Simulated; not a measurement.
# TaC, PBEsol: a self-consistent calculation at fixed positions

Program: an electronic-structure code (development build), plane waves with its own PAW datasets. The cell is a known structure type with other elements put in, at an estimated volume. It was generated, and needn't be a real material.

## Input

Lengths are in Å, energies in eV and positions fractional. Keys for the starting density, mixing and convergence are left out.

```yaml
crystal:
  lattice:
    - [0.0, 2.19482, 2.19482]
    - [2.19482, 0.0, 2.19482]
    - [2.19482, 2.19482, 0.0]
  atoms:
    - { symbol: Ta, position: [0.0, 0.0, 0.0] }
    - { symbol: C, position: [0.5, 0.5, 0.5] }
kpoints:
  mp_grid: { grid: [7, 7, 7], shift: [0.0, 0.0, 0.0] }
magnetization:
  spin_polarized: false
scf:
  occupations: { method: fermi_dirac }
  lower_state_search: "off"
hamiltonian:
  pseudopotentials: { kind: paw }
  xc: pbesol
basis:
  ecutwfc: 420
```

## Result

- Free energy: -10054.5285 eV per cell, -5027.2643 eV per atom (its zero depends on the PAW datasets)
- Energy extrapolated to zero smearing: -10054.5205 eV per cell
- Valence electrons: 17
- k-points at the start of the run: 20
- Spin: not polarised

Electrons near each atom are the smooth valence density's integral over a sphere (radii in Å: Ta 1.40, C 1.06). The spheres may overlap, only waves up to 11 Å⁻¹ are summed, and the values aren't ionic charges.

| Atom | Electrons |
|---|---|
| Ta 1 | 11.77 |
| C 2 | 4.15 |

Long-wave Fourier components of the smooth valence density, as its integral over the cell times exp(-iG·r), in electrons:

| h k l | d, Å | Re | Im |
|---|---|---|---|
| 0 0 1 | 2.534 | 3.29 | 0.00 |
| 0 1 0 | 2.534 | 3.29 | 0.00 |
| 1 0 0 | 2.534 | 3.29 | 0.00 |
| 1 1 1 | 2.534 | 3.29 | 0.00 |
| 0 1 1 | 2.195 | 5.66 | 0.00 |
| 1 0 1 | 2.195 | 5.66 | 0.00 |
| 1 1 0 | 2.195 | 5.66 | 0.00 |
| 0 1 -1 | 1.552 | 2.29 | 0.00 |
| 1 0 -1 | 1.552 | 2.29 | 0.00 |
| 1 1 2 | 1.552 | 2.29 | 0.00 |
| 1 2 1 | 1.552 | 2.29 | 0.00 |
| 1 -1 0 | 1.552 | 2.29 | 0.00 |
| 2 1 1 | 1.552 | 2.29 | 0.00 |
| 1 1 -1 | 1.323 | 0.69 | 0.00 |

This state isn't known to be the ground state.
